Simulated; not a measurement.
# O4N4Nb4, PBEsol: a self-consistent calculation at fixed positions

Program: an electronic-structure code (development build), plane waves with its own PAW datasets. The cell matches entry 1525453 of the Crystallography Open Database, at 1.046 times its volume per atom.

## Input

Lengths are in Å, energies in eV and positions fractional. Keys for the starting density, mixing and convergence are left out.

```yaml
crystal:
  lattice:
    - [5.045086, 0.0, 0.0]
    - [0.0, 5.109038, 0.0]
    - [-0.936214, 0.0, 5.187658]
  atoms:
    - { symbol: O, position: [0.0636, 0.3244, 0.3476] }
    - { symbol: O, position: [0.9364, 0.8244, 0.1524] }
    - { symbol: O, position: [0.9364, 0.6756, 0.6524] }
    - { symbol: O, position: [0.0636, 0.1756, 0.8476] }
    - { symbol: "N", position: [0.4402, 0.7546, 0.4782] }
    - { symbol: "N", position: [0.5598, 0.2546, 0.0218] }
    - { symbol: "N", position: [0.5598, 0.2454, 0.5218] }
    - { symbol: "N", position: [0.4402, 0.7454, 0.9782] }
    - { symbol: Nb, position: [0.2911, 0.0472, 0.2151] }
    - { symbol: Nb, position: [0.7089, 0.5472, 0.2849] }
    - { symbol: Nb, position: [0.7089, 0.9528, 0.7849] }
    - { symbol: Nb, position: [0.2911, 0.4528, 0.7151] }
kpoints:
  mp_grid: { grid: [4, 4, 4], shift: [0.5, 0.0, 0.5] }
magnetization:
  spin_polarized: false
scf:
  occupations: { method: fermi_dirac, width: 0.0101 }
  lower_state_search: "off"
hamiltonian:
  pseudopotentials: { kind: paw }
  xc: pbesol
basis:
  ecutwfc: 420
```

## Result

- Free energy: -21750.8493 eV per cell, -1812.5708 eV per atom (its zero depends on the PAW datasets)
- Energy extrapolated to zero smearing: -21750.8493 eV per cell
- Valence electrons: 96
- k-points at the start of the run: 24
- Spin: not polarised

Electrons near each atom are the smooth valence density's integral over a sphere (radii in Å: O 0.95, N 1.02, Nb 1.40). The spheres may overlap, only waves up to 11 Å⁻¹ are summed, and the values aren't ionic charges.

| Atom | Electrons |
|---|---|
| O 1 | 5.72 |
| O 2 | 5.72 |
| O 3 | 5.72 |
| O 4 | 5.72 |
| N 5 | 4.98 |
| N 6 | 4.98 |
| N 7 | 4.98 |
| N 8 | 4.98 |
| Nb 9 | 11.66 |
| Nb 10 | 11.66 |
| Nb 11 | 11.66 |
| Nb 12 | 11.66 |

Long-wave Fourier components of the smooth valence density, as its integral over the cell times exp(-iG·r), in electrons:

| h k l | d, Å | Re | Im |
|---|---|---|---|
| 1 0 0 | 4.965 | -6.41 | 0.00 |
| 0 1 1 | 3.640 | 11.3 | 0.00 |
| 0 1 -1 | 3.640 | 11.3 | 0.00 |
| 1 1 0 | 3.561 | -9.85 | 0.00 |
| 1 -1 0 | 3.561 | 9.85 | 0.00 |
| 1 1 -1 | 3.127 | 25.6 | 0.00 |
| 1 -1 -1 | 3.127 | 25.6 | 0.00 |
| 1 1 1 | 2.775 | -16.4 | 0.00 |
| 1 -1 1 | 2.775 | -16.4 | 0.00 |
| 0 0 2 | 2.594 | -14.1 | 0.00 |
| 0 2 0 | 2.554 | -3.25 | 0.00 |
| 1 0 -2 | 2.487 | -8.45 | 0.00 |
| 2 0 0 | 2.482 | 0.87 | 0.00 |
| 0 1 2 | 2.313 | 6.89 | 0.00 |

This state isn't known to be the ground state.
